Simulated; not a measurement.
# RuNLi, PBEsol: a self-consistent calculation at fixed positions

Program: an electronic-structure code (development build), plane waves with its own PAW datasets. The cell is a known structure type with other elements put in, then strained and with its atoms displaced. It was generated, and needn't be a real material.

## Input

Lengths are in Å, energies in eV and positions fractional. Keys for the starting density, mixing and convergence are left out.

```yaml
crystal:
  lattice:
    - [2.000962, 3.234151, 0.03713]
    - [-2.030288, 3.251083, 0.048738]
    - [-0.010934, 0.0467, 3.645766]
  atoms:
    - { symbol: Ru, position: [0.663939, 0.651433, 0.012304] }
    - { symbol: "N", position: [0.66821, 0.664326, 0.502279] }
    - { symbol: Li, position: [0.0103, 0.995874, 0.510335] }
kpoints:
  mp_grid: { grid: [5, 5, 5], shift: [0.0, 0.0, 0.5] }
magnetization:
  spin_polarized: false
scf:
  occupations: { method: fermi_dirac, width: 0.0132 }
  lower_state_search: "off"
hamiltonian:
  pseudopotentials: { kind: paw }
  xc: pbesol
basis:
  ecutwfc: 420
```

## Result

- Free energy: -6396.8539 eV per cell, -2132.2846 eV per atom (its zero depends on the PAW datasets)
- Energy extrapolated to zero smearing: -6396.8522 eV per cell
- Valence electrons: 24
- k-points at the start of the run: 63
- Spin: not polarised

Electrons near each atom are the smooth valence density's integral over a sphere (radii in Å: Ru 1.40, N 1.02, Li 1.40). The spheres may overlap, only waves up to 11 Å⁻¹ are summed, and the values aren't ionic charges.

| Atom | Electrons |
|---|---|
| Ru 1 | 15.57 |
| N 2 | 5.06 |
| Li 3 | 2.85 |

Long-wave Fourier components of the smooth valence density, as its integral over the cell times exp(-iG·r), in electrons:

| h k l | d, Å | Re | Im |
|---|---|---|---|
| 0 0 1 | 3.645 | 5.25 | -0.68 |
| 0 1 0 | 3.437 | -6.10 | 11.9 |
| 1 0 0 | 3.410 | -5.29 | 12.2 |
| 1 1 0 | 3.242 | -3.93 | -12.5 |
| 0 1 1 | 2.524 | -4.37 | 4.48 |
| 1 0 1 | 2.501 | -3.84 | 4.85 |
| 1 0 -1 | 2.479 | -4.81 | 3.99 |
| 0 1 -1 | 2.478 | -5.22 | 3.50 |
| 1 1 1 | 2.454 | -3.90 | -4.32 |
| 1 1 -1 | 2.392 | -2.80 | -4.83 |
| 1 -1 0 | 2.015 | 9.37 | -0.65 |
| 1 2 0 | 1.911 | 8.57 | 1.13 |
| 2 1 0 | 1.898 | 8.53 | 0.53 |
| 0 0 2 | 1.822 | 7.95 | -0.99 |

This state isn't known to be the ground state.
